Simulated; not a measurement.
# Ag4Yb4, PBE +U: a self-consistent calculation at fixed positions

Program: an electronic-structure code (development build), plane waves with its own PAW datasets. The cell matches entry 1509566 of the Crystallography Open Database, at 0.978 times its volume per atom.

## Input

Lengths are in Å, energies in eV and positions fractional. Keys for the starting density, mixing and convergence are left out.

```yaml
crystal:
  lattice:
    - [7.53253531, 0.0, 0.0]
    - [0.0, 4.63464294, 0.0]
    - [0.0, 0.0, 5.98533866]
  atoms:
    - { symbol: Ag, position: [0.041, 0.25, 0.603] }
    - { symbol: Ag, position: [0.459, 0.75, 0.103] }
    - { symbol: Ag, position: [0.541, 0.25, 0.897] }
    - { symbol: Ag, position: [0.959, 0.75, 0.397] }
    - { symbol: Yb, position: [0.167, 0.25, 0.147] }
    - { symbol: Yb, position: [0.333, 0.75, 0.647] }
    - { symbol: Yb, position: [0.667, 0.25, 0.353] }
    - { symbol: Yb, position: [0.833, 0.75, 0.853] }
kpoints:
  mp_grid: { grid: [3, 4, 3], shift: [0.0, 0.5, 0.0] }
magnetization:
  spin_polarized: true
scf:
  occupations: { method: fermi_dirac }
hamiltonian:
  pseudopotentials: { kind: paw }
  xc: pbe
  hubbard:
    projectors: all-electron-ortho-atomic
    sites: [{ species: Yb, l: f, u_eff: 7.38 }]
basis:
  ecutwfc: 420
```

## Result

- Free energy: -85542.8508 eV per cell, -10692.8564 eV per atom (its zero depends on the PAW datasets)
- Energy extrapolated to zero smearing: -85542.7805 eV per cell
- Valence electrons: 172
- k-points at the start of the run: 8
- Spin: collinear, with every site's spin moment under 0.01 μB

Electrons near each atom are the smooth valence density's integral over a sphere (radii in Å: Ag 1.40, Yb 1.40). The spheres may overlap, only waves up to 11 Å⁻¹ are summed, and the values aren't ionic charges.

| Atom | Electrons |
|---|---|
| Ag 1 | 18.17 |
| Ag 2 | 18.17 |
| Ag 3 | 18.17 |
| Ag 4 | 18.17 |
| Yb 5 | 22.10 |
| Yb 6 | 22.10 |
| Yb 7 | 22.10 |
| Yb 8 | 22.10 |

Long-wave Fourier components of the smooth valence density, as its integral over the cell times exp(-iG·r), in electrons:

| h k l | d, Å | Re | Im |
|---|---|---|---|
| 1 0 1 | 4.686 | -25.1 | 0.00 |
| 1 0 -1 | 4.686 | -25.1 | 0.00 |
| 2 0 0 | 3.766 | 13.2 | 0.00 |
| 0 1 1 | 3.664 | -23.8 | 0.00 |
| 0 1 -1 | 3.664 | 23.8 | 0.00 |
| 1 1 1 | 3.295 | -25.5 | 0.00 |
| 1 1 -1 | 3.295 | -25.5 | 0.00 |
| 1 -1 1 | 3.295 | 25.5 | 0.00 |
| 1 -1 -1 | 3.295 | 25.5 | 0.00 |
| 2 0 1 | 3.188 | -31.5 | 0.00 |
| 2 0 -1 | 3.188 | 31.5 | 0.00 |
| 0 0 2 | 2.993 | -4.44 | 0.00 |
| 2 1 0 | 2.923 | -80.7 | 0.00 |
| 2 -1 0 | 2.923 | 80.7 | 0.00 |

This state isn't known to be the ground state.
